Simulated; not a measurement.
# B3LiCa4N6, PBE: a self-consistent calculation at fixed positions

Program: an electronic-structure code (development build), plane waves with its own PAW datasets. The cell is disordered. It was generated, and needn't be a real material.

## Input

Lengths are in Å, energies in eV and positions fractional. Keys for the starting density, mixing and convergence are left out.

```yaml
crystal:
  lattice:
    - [5.832755, -0.521659, 0.675232]
    - [-0.18399, 5.944714, 0.365321]
    - [0.214389, 0.216083, 5.306296]
  atoms:
    - { symbol: B, position: [0.866097, 0.111163, 0.403826] }
    - { symbol: B, position: [0.580892, 0.903777, 0.468272] }
    - { symbol: B, position: [0.680184, 0.558553, 0.573681] }
    - { symbol: Li, position: [0.209246, 0.001352, 0.245742] }
    - { symbol: Ca, position: [0.032015, 0.93041, 0.769815] }
    - { symbol: Ca, position: [0.202993, 0.439817, 0.607925] }
    - { symbol: Ca, position: [0.471983, 0.742316, 0.933046] }
    - { symbol: Ca, position: [0.953075, 0.491375, 0.143088] }
    - { symbol: "N", position: [0.593332, 0.258855, 0.108297] }
    - { symbol: "N", position: [0.787783, 0.285434, 0.667729] }
    - { symbol: "N", position: [0.881572, 0.803986, 0.39317] }
    - { symbol: "N", position: [0.511212, 0.153871, 0.828997] }
    - { symbol: "N", position: [0.327787, 0.317596, 0.011138] }
    - { symbol: "N", position: [0.546052, 0.488751, 0.290039] }
kpoints:
  mp_grid: { grid: [3, 3, 4], shift: [0.5, 0.0, 0.0] }
magnetization:
  spin_polarized: false
scf:
  occupations: { method: fermi_dirac }
  lower_state_search: "off"
hamiltonian:
  pseudopotentials: { kind: paw }
  xc: pbe
basis:
  ecutwfc: 420
```

## Result

- Free energy: -10230.7487 eV per cell, -730.7678 eV per atom (its zero depends on the PAW datasets)
- Energy extrapolated to zero smearing: -10230.6410 eV per cell
- Valence electrons: 82
- k-points at the start of the run: 19
- Spin: not polarised

Electrons near each atom are the smooth valence density's integral over a sphere (radii in Å: B 1.15, Li 1.40, Ca 1.40, N 1.02). The spheres may overlap, only waves up to 11 Å⁻¹ are summed, and the values aren't ionic charges.

| Atom | Electrons |
|---|---|
| B 1 | 2.72 |
| B 2 | 2.41 |
| B 3 | 2.67 |
| Li 4 | 3.06 |
| Ca 5 | 8.60 |
| Ca 6 | 8.65 |
| Ca 7 | 8.75 |
| Ca 8 | 8.74 |
| N 9 | 4.54 |
| N 10 | 4.65 |
| N 11 | 4.74 |
| N 12 | 4.60 |
| N 13 | 4.65 |
| N 14 | 4.69 |

Long-wave Fourier components of the smooth valence density, as its integral over the cell times exp(-iG·r), in electrons:

| h k l | d, Å | Re | Im |
|---|---|---|---|
| 0 1 0 | 5.879 | -8.41 | -3.83 |
| 1 0 0 | 5.779 | -1.06 | 1.66 |
| 0 0 1 | 5.217 | 3.92 | 4.09 |
| 1 -1 0 | 4.416 | 2.61 | -1.53 |
| 1 0 1 | 4.232 | -3.46 | -4.66 |
| 0 1 1 | 4.156 | -0.27 | 6.51 |
| 1 1 0 | 3.878 | 2.06 | 4.49 |
| 0 1 -1 | 3.689 | -0.62 | -8.81 |
| 1 0 -1 | 3.591 | -14.7 | -4.17 |
| 1 1 1 | 3.439 | -4.13 | 0.78 |
| 1 -1 1 | 3.431 | -11.3 | -4.61 |
| 1 -1 -1 | 3.313 | 0.99 | -4.41 |
| 0 2 0 | 2.939 | 2.19 | 10.6 |
| 2 0 0 | 2.889 | 11.3 | 0.59 |

This state isn't known to be the ground state.
